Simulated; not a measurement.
# Cs, a composed functional: a self-consistent calculation at fixed positions

Program: an electronic-structure code (development build), plane waves with its own PAW datasets. The cell is a known structure type with other elements put in, at an estimated volume. It was generated, and needn't be a real material.

## Input

Lengths are in Å, energies in eV and positions fractional. Keys for the starting density, mixing and convergence are left out.

```yaml
crystal:
  lattice:
    - [-2.238956, 2.238956, 2.238956]
    - [2.238956, -2.238956, 2.238956]
    - [2.238956, 2.238956, -2.238956]
  atoms:
    - { symbol: Cs, position: [0.0, 0.0, 0.0] }
kpoints:
  mp_grid: { grid: [6, 6, 6], shift: [0.0, 0.0, 0.0] }
magnetization:
  spin_polarized: false
scf:
  occupations: { method: fermi_dirac }
  lower_state_search: "off"
hamiltonian:
  pseudopotentials: { kind: paw }
  xc: { exchange: b88, correlation: lda }
basis:
  ecutwfc: 420
```

## Result

- Free energy: -5756.1689 eV per cell, -5756.1689 eV per atom (its zero depends on the PAW datasets)
- Energy extrapolated to zero smearing: -5756.1336 eV per cell
- Valence electrons: 9
- k-points at the start of the run: 16
- Spin: not polarised

Electrons near each atom are the smooth valence density's integral over a sphere (radii in Å: Cs 1.40). The spheres may overlap, only waves up to 11 Å⁻¹ are summed, and the values aren't ionic charges.

| Atom | Electrons |
|---|---|
| Cs 1 | 6.75 |

Long-wave Fourier components of the smooth valence density, as its integral over the cell times exp(-iG·r), in electrons:

| h k l | d, Å | Re | Im |
|---|---|---|---|
| 0 0 1 | 3.166 | 3.28 | 0.00 |
| 0 1 0 | 3.166 | 3.28 | 0.00 |
| 0 1 -1 | 3.166 | 3.28 | 0.00 |
| 1 0 0 | 3.166 | 3.28 | 0.00 |
| 1 0 -1 | 3.166 | 3.28 | 0.00 |
| 1 -1 0 | 3.166 | 3.28 | 0.00 |
| 1 1 -1 | 2.239 | 1.25 | 0.00 |
| 1 -1 1 | 2.239 | 1.25 | 0.00 |
| 1 -1 -1 | 2.239 | 1.25 | 0.00 |
| 0 1 1 | 1.828 | 0.21 | 0.00 |
| 0 1 -2 | 1.828 | 0.21 | 0.00 |
| 0 2 -1 | 1.828 | 0.21 | 0.00 |
| 1 0 1 | 1.828 | 0.21 | 0.00 |
| 1 0 -2 | 1.828 | 0.21 | 0.00 |

This state isn't known to be the ground state.
